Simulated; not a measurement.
# InAg2La, revPBE: a self-consistent calculation at fixed positions

Program: an electronic-structure code (development build), plane waves with its own PAW datasets. The cell is a known structure type with other elements put in, then strained and with its atoms displaced. It was generated, and needn't be a real material.

## Input

Lengths are in Å, energies in eV and positions fractional. Keys for the starting density, mixing and convergence are left out.

```yaml
crystal:
  lattice:
    - [0.099229, 3.58731, 3.613862]
    - [3.625885, 0.098958, 3.614133]
    - [3.633198, 3.594894, 0.091645]
  atoms:
    - { symbol: In, position: [0.443428, 0.488607, 0.534856] }
    - { symbol: Ag, position: [0.175668, 0.286996, 0.285628] }
    - { symbol: Ag, position: [0.81085, 0.74849, 0.715524] }
    - { symbol: La, position: [0.048565, 0.006161, 0.968902] }
kpoints:
  mp_grid: { grid: [5, 5, 5], shift: [0.0, 0.5, 0.0] }
magnetization:
  spin_polarized: false
scf:
  occupations: { method: fermi_dirac }
  lower_state_search: "off"
hamiltonian:
  pseudopotentials: { kind: paw }
  xc: revpbe
basis:
  ecutwfc: 420
```

## Result

- Free energy: -27053.9174 eV per cell, -6763.4794 eV per atom (its zero depends on the PAW datasets)
- Energy extrapolated to zero smearing: -27053.8893 eV per cell
- Valence electrons: 62
- k-points at the start of the run: 63
- Spin: not polarised

Electrons near each atom are the smooth valence density's integral over a sphere (radii in Å: In 1.40, Ag 1.40, La 1.40). The spheres may overlap, only waves up to 11 Å⁻¹ are summed, and the values aren't ionic charges.

| Atom | Electrons |
|---|---|
| In 1 | 11.53 |
| Ag 2 | 18.14 |
| Ag 3 | 18.18 |
| La 4 | 8.32 |

Long-wave Fourier components of the smooth valence density, as the integral over the cell of the density times exp(-iG·r), in electrons:

| h k l | d, Å | Re | Im |
|---|---|---|---|
| 1 1 1 | 4.226 | -5.72 | -2.74 |
| 0 0 1 | 4.084 | -9.85 | 3.27 |
| 1 0 0 | 4.073 | 9.33 | -4.59 |
| 0 1 0 | 4.072 | -6.96 | -0.51 |
| 0 1 1 | 3.578 | -12.7 | 2.60 |
| 1 1 0 | 3.566 | -14.1 | 3.69 |
| 1 0 1 | 3.540 | -13.9 | -0.45 |
| 1 2 1 | 2.558 | 30.7 | -2.80 |
| 1 1 2 | 2.554 | 31.1 | -1.61 |
| 2 1 1 | 2.545 | 27.1 | 1.57 |
| 1 0 -1 | 2.495 | 24.8 | 2.88 |
| 0 1 -1 | 2.481 | 29.7 | -1.12 |
| 1 -1 0 | 2.480 | 26.7 | 3.83 |
| 1 2 2 | 2.193 | -8.12 | 0.60 |

This state isn't known to be the ground state.
